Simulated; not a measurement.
# F12Ag2Au2, a composed functional: a self-consistent calculation at fixed positions

Program: an electronic-structure code (development build), plane waves with its own PAW datasets. The cell is a known structure type with other elements put in, at an estimated volume. It was generated, and needn't be a real material.

## Input

Lengths are in Å, energies in eV and positions fractional. Keys for the starting density, mixing and convergence are left out.

```yaml
crystal:
  lattice:
    - [2.482458, 4.491387, 0.0]
    - [-5.1705, 0.0, 0.0]
    - [-2.332706, -1.314633, 9.913701]
  atoms:
    - { symbol: F, position: [0.3599, 0.9432, 0.1337] }
    - { symbol: F, position: [0.6401, 0.0568, 0.8663] }
    - { symbol: F, position: [0.0299, 0.4812, 0.364] }
    - { symbol: F, position: [0.9701, 0.5188, 0.636] }
    - { symbol: Ag, position: [0.5, 0.5, 0.5] }
    - { symbol: F, position: [0.7533, 0.8751, 0.3644] }
    - { symbol: F, position: [0.2467, 0.1249, 0.6356] }
    - { symbol: Ag, position: [0.0, 0.0, 0.0] }
    - { symbol: F, position: [0.427, 0.178, 0.3679] }
    - { symbol: F, position: [0.573, 0.822, 0.6321] }
    - { symbol: F, position: [0.9785, 0.2632, 0.1323] }
    - { symbol: F, position: [0.0215, 0.7368, 0.8677] }
    - { symbol: F, position: [0.6546, 0.5465, 0.1375] }
    - { symbol: F, position: [0.3454, 0.4535, 0.8625] }
    - { symbol: Au, position: [0.70029, 0.21634, 0.25005] }
    - { symbol: Au, position: [0.29971, 0.78366, 0.74995] }
kpoints:
  mp_grid: { grid: [4, 4, 2], shift: [0.0, 0.0, 0.0] }
magnetization:
  spin_polarized: false
scf:
  occupations: { method: fermi_dirac, width: 0.1023 }
  lower_state_search: "off"
hamiltonian:
  pseudopotentials: { kind: paw }
  xc: { exchange: r2scan, correlation: pbe }
basis:
  ecutwfc: 500
```

## Result

- Free energy: -51231.8856 eV per cell, -3201.9929 eV per atom (its zero depends on the PAW datasets)
- Energy extrapolated to zero smearing: -51231.8634 eV per cell
- Valence electrons: 160
- k-points at the start of the run: 20
- Spin: not polarised

Electrons near each atom are the smooth valence density's integral over a sphere (radii in Å: F 0.96, Ag 1.40, Au 1.40). The spheres may overlap, only waves up to 11 Å⁻¹ are summed, and the values aren't ionic charges.

| Atom | Electrons |
|---|---|
| F 1 | 6.71 |
| F 2 | 6.71 |
| F 3 | 6.70 |
| F 4 | 6.70 |
| Ag 5 | 17.86 |
| F 6 | 6.71 |
| F 7 | 6.71 |
| Ag 8 | 17.87 |
| F 9 | 6.71 |
| F 10 | 6.71 |
| F 11 | 6.71 |
| F 12 | 6.71 |
| F 13 | 6.71 |
| F 14 | 6.71 |
| Au 15 | 18.35 |
| Au 16 | 18.35 |

Long-wave Fourier components of the smooth valence density, as the integral over the cell of the density times exp(-iG·r), in electrons:

| h k l | d, Å | Re | Im |
|---|---|---|---|
| 0 0 2 | 4.957 | -7.78 | 0.00 |
| 0 1 0 | 4.481 | 6.67 | 0.00 |
| 1 0 0 | 4.452 | -10.2 | 0.00 |
| 1 -1 -1 | 4.368 | 3.50 | 0.00 |
| 0 1 1 | 4.317 | -5.57 | 0.00 |
| 1 -1 0 | 4.283 | -4.66 | 0.00 |
| 1 0 -1 | 4.277 | -4.51 | 0.00 |
| 0 1 -1 | 3.883 | 59.3 | 0.00 |
| 1 0 1 | 3.876 | 57.9 | 0.00 |
| 1 -1 -2 | 3.762 | 57.0 | 0.00 |
| 1 -1 1 | 3.605 | -4.83 | 0.00 |
| 0 1 2 | 3.583 | -5.26 | 0.00 |
| 1 0 -2 | 3.553 | 10.1 | 0.00 |
| 0 0 3 | 3.305 | 0.06 | 0.00 |

This state isn't known to be the ground state.
